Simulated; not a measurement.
# Se8Ag4Er4, PBE: a self-consistent calculation at fixed positions

Program: an electronic-structure code (development build), plane waves with its own PAW datasets. The cell is strained, with displaced atoms. It was generated, and needn't be a real material.

## Input

Lengths are in Å, energies in eV and positions fractional. Keys for the starting density, mixing and convergence are left out.

```yaml
crystal:
  lattice:
    - [6.969733, -0.042125, 0.078542]
    - [-0.084433, 13.843624, -0.178393]
    - [0.047719, -0.054074, 4.351249]
  atoms:
    - { symbol: Se, position: [0.089013, 0.2235, 0.728355] }
    - { symbol: Se, position: [0.423354, 0.774664, 0.228184] }
    - { symbol: Se, position: [0.591325, 0.27783, 0.264713] }
    - { symbol: Se, position: [0.911932, 0.724761, 0.777586] }
    - { symbol: Ag, position: [0.298023, 0.379013, 0.987391] }
    - { symbol: Ag, position: [0.206647, 0.621889, 0.495215] }
    - { symbol: Ag, position: [0.800273, 0.123036, 0.004933] }
    - { symbol: Ag, position: [0.701414, 0.8804, 0.51775] }
    - { symbol: Se, position: [0.479806, 0.026642, 0.73386] }
    - { symbol: Se, position: [0.017338, 0.973968, 0.241147] }
    - { symbol: Se, position: [0.975781, 0.473511, 0.277776] }
    - { symbol: Se, position: [0.51542, 0.52509, 0.763201] }
    - { symbol: Er, position: [0.29196, 0.12868, 0.233415] }
    - { symbol: Er, position: [0.205164, 0.877739, 0.724068] }
    - { symbol: Er, position: [0.787176, 0.369954, 0.776619] }
    - { symbol: Er, position: [0.713024, 0.627434, 0.285366] }
kpoints:
  mp_grid: { grid: [3, 2, 4], shift: [0.5, 0.0, 0.0] }
magnetization:
  spin_polarized: false
scf:
  occupations: { method: fermi_dirac }
  lower_state_search: "off"
hamiltonian:
  pseudopotentials: { kind: paw }
  xc: pbe
basis:
  ecutwfc: 420
```

## Result

- Free energy: -122476.1194 eV per cell, -7654.7575 eV per atom (its zero depends on the PAW datasets)
- Energy extrapolated to zero smearing: -122474.9541 eV per cell
- Valence electrons: 292
- k-points at the start of the run: 14
- Spin: not polarised

Electrons near each atom are the smooth valence density's integral over a sphere (radii in Å: Se 1.40, Ag 1.40, Er 1.40). The spheres may overlap, only waves up to 11 Å⁻¹ are summed, and the values aren't ionic charges.

| Atom | Electrons |
|---|---|
| Se 1 | 15.03 |
| Se 2 | 14.99 |
| Se 3 | 15.04 |
| Se 4 | 15.01 |
| Ag 5 | 17.89 |
| Ag 6 | 17.87 |
| Ag 7 | 17.90 |
| Ag 8 | 17.90 |
| Se 9 | 15.05 |
| Se 10 | 15.05 |
| Se 11 | 15.03 |
| Se 12 | 15.02 |
| Er 13 | 19.90 |
| Er 14 | 19.91 |
| Er 15 | 19.91 |
| Er 16 | 19.91 |

Long-wave Fourier components of the smooth valence density, as the integral over the cell of the density times exp(-iG·r), in electrons:

| h k l | d, Å | Re | Im |
|---|---|---|---|
| 0 1 0 | 13.840 | 0.44 | -1.19 |
| 1 0 0 | 6.968 | -0.43 | 1.46 |
| 0 2 0 | 6.920 | 1.10 | 0.20 |
| 1 -1 0 | 6.253 | 1.86 | -17.0 |
| 1 1 0 | 6.195 | 0.58 | -17.3 |
| 1 -2 0 | 4.939 | 1.52 | -3.89 |
| 1 2 0 | 4.881 | -1.11 | -0.46 |
| 0 3 0 | 4.613 | 1.90 | 1.71 |
| 0 0 1 | 4.349 | -2.65 | 2.00 |
| 0 1 -1 | 4.179 | 0.08 | -43.0 |
| 0 1 1 | 4.120 | 0.19 | -40.8 |
| 1 -3 0 | 3.868 | -1.30 | 15.6 |
| 1 3 0 | 3.826 | 0.47 | 18.8 |
| 1 0 1 | 3.727 | 0.74 | 8.90 |

This state isn't known to be the ground state. Spin polarisation was switched off, and a magnetic state may lie much lower.
